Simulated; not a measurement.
# Mo2Pt4, PBE: a self-consistent calculation at fixed positions

Program: an electronic-structure code (development build), plane waves with its own PAW datasets. The cell is strained, with displaced atoms. It was generated, and needn't be a real material.

## Input

Lengths are in Å, energies in eV and positions fractional. Keys for the starting density, mixing and convergence are left out.

```yaml
crystal:
  lattice:
    - [0.008547, 0.061876, 3.959246]
    - [5.577414, 0.035279, 0.011999]
    - [1.41652, 4.257374, -1.911524]
  atoms:
    - { symbol: Mo, position: [0.947651, 0.973089, 0.024828] }
    - { symbol: Mo, position: [0.025256, 0.520842, 0.972823] }
    - { symbol: Pt, position: [0.353602, 0.325083, 0.73866] }
    - { symbol: Pt, position: [0.29987, 0.779844, 0.704503] }
    - { symbol: Pt, position: [0.61364, 0.155661, 0.292724] }
    - { symbol: Pt, position: [0.606688, 0.682247, 0.332325] }
kpoints:
  mp_grid: { grid: [5, 4, 4], shift: [0.5, 0.5, 0.5] }
magnetization:
  spin_polarized: false
scf:
  occupations: { method: fermi_dirac }
  lower_state_search: "off"
hamiltonian:
  pseudopotentials: { kind: paw }
  xc: pbe
basis:
  ecutwfc: 420
```

## Result

- Free energy: -60002.9118 eV per cell, -10000.4853 eV per atom (its zero depends on the PAW datasets)
- Energy extrapolated to zero smearing: -60002.8445 eV per cell
- Valence electrons: 100
- k-points at the start of the run: 40
- Spin: not polarised

Electrons near each atom are the smooth valence density's integral over a sphere (radii in Å: Mo 1.40, Pt 1.40). The spheres may overlap, only waves up to 11 Å⁻¹ are summed, and the values aren't ionic charges.

| Atom | Electrons |
|---|---|
| Mo 1 | 12.77 |
| Mo 2 | 13.14 |
| Pt 3 | 17.37 |
| Pt 4 | 17.46 |
| Pt 5 | 17.25 |
| Pt 6 | 17.25 |

Long-wave Fourier components of the smooth valence density, as its integral over the cell times exp(-iG·r), in electrons:

| h k l | d, Å | Re | Im |
|---|---|---|---|
| 0 1 0 | 5.283 | -1.91 | 5.97 |
| 0 0 1 | 4.278 | 4.75 | 1.84 |
| 0 1 1 | 4.013 | -0.32 | -12.3 |
| 1 0 0 | 3.635 | -13.3 | -4.43 |
| 1 0 -1 | 3.551 | -10.4 | -7.05 |
| 1 1 0 | 3.196 | 3.04 | 11.4 |
| 1 -1 -1 | 3.156 | -2.26 | -0.07 |
| 0 1 -1 | 2.901 | 0.96 | 4.80 |
| 1 -1 0 | 2.827 | -0.95 | 2.78 |
| 1 1 -1 | 2.775 | 1.25 | 5.37 |
| 0 2 1 | 2.661 | -5.78 | -0.21 |
| 0 2 0 | 2.642 | -11.7 | -4.35 |
| 1 1 1 | 2.389 | -4.11 | 9.40 |
| 1 0 1 | 2.348 | 40.5 | 3.94 |

This state isn't known to be the ground state.
